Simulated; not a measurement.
# SnHfPd, r2SCAN with spin-orbit coupling: a self-consistent calculation at fixed positions

Program: an electronic-structure code (development build), plane waves with its own PAW datasets. The cell is strained, with displaced atoms. It was generated, and needn't be a real material.

## Input

Lengths are in Å, energies in eV and positions fractional. Keys for the starting density, mixing and convergence are left out.

```yaml
crystal:
  lattice:
    - [-0.0196, 3.254941, 3.231494]
    - [3.228636, 0.00138, 3.210515]
    - [3.242846, 3.248172, -0.01283]
  atoms:
    - { symbol: Sn, position: [0.535286, 0.48847, 0.485276] }
    - { symbol: Hf, position: [0.086168, 0.959357, 0.954735] }
    - { symbol: Pd, position: [0.216392, 0.241936, 0.233643], spin: 1, spin_axis: [0.70652, 0.70768, -0.0028] }
kpoints:
  mp_grid: { grid: [5, 5, 5], shift: [0.5, 0.5, 0.5] }
magnetization:
  noncollinear: true
  spin_orbit: true
scf:
  occupations: { method: fermi_dirac }
hamiltonian:
  pseudopotentials: { kind: paw_fr }
  xc: r2scan
basis:
  ecutwfc: 500
```

## Result

- Free energy: -28716.0731 eV per cell, -9572.0244 eV per atom (its zero depends on the PAW datasets)
- Energy extrapolated to zero smearing: -28716.0695 eV per cell
- Valence electrons: 58
- k-points at the start of the run: 125
- Spin: spinor wavefunctions, with every site's spin moment under 0.01 μB

Electrons near each atom are the smooth valence density's integral over a sphere (radii in Å: Sn 1.40, Hf 1.40, Pd 1.40). The spheres may overlap, only waves up to 11 Å⁻¹ are summed, and the values aren't ionic charges.

| Atom | Electrons |
|---|---|
| Sn 1 | 12.39 |
| Hf 2 | 23.81 |
| Pd 3 | 17.60 |

Long-wave Fourier components of the smooth valence density, as the integral over the cell of the density times exp(-iG·r), in electrons:

| h k l | d, Å | Re | Im |
|---|---|---|---|
| 1 0 0 | 3.761 | 10.3 | -21.3 |
| 0 0 1 | 3.751 | 10.6 | -8.85 |
| 1 1 1 | 3.731 | 5.09 | 13.1 |
| 0 1 0 | 3.728 | 9.96 | -9.23 |
| 1 0 1 | 3.251 | 14.5 | -9.60 |
| 0 1 1 | 3.245 | 11.9 | 8.90 |
| 1 1 0 | 3.227 | 14.0 | -9.61 |
| 1 0 -1 | 2.300 | 24.3 | -11.3 |
| 1 -1 0 | 2.299 | 24.5 | -10.5 |
| 1 1 2 | 2.295 | 27.5 | 8.11 |
| 2 1 1 | 2.293 | 25.4 | -4.15 |
| 0 1 -1 | 2.288 | 28.9 | -0.99 |
| 1 2 1 | 2.277 | 27.5 | 7.11 |
| 1 -1 -1 | 1.963 | 0.49 | -1.62 |

This state isn't known to be the ground state.
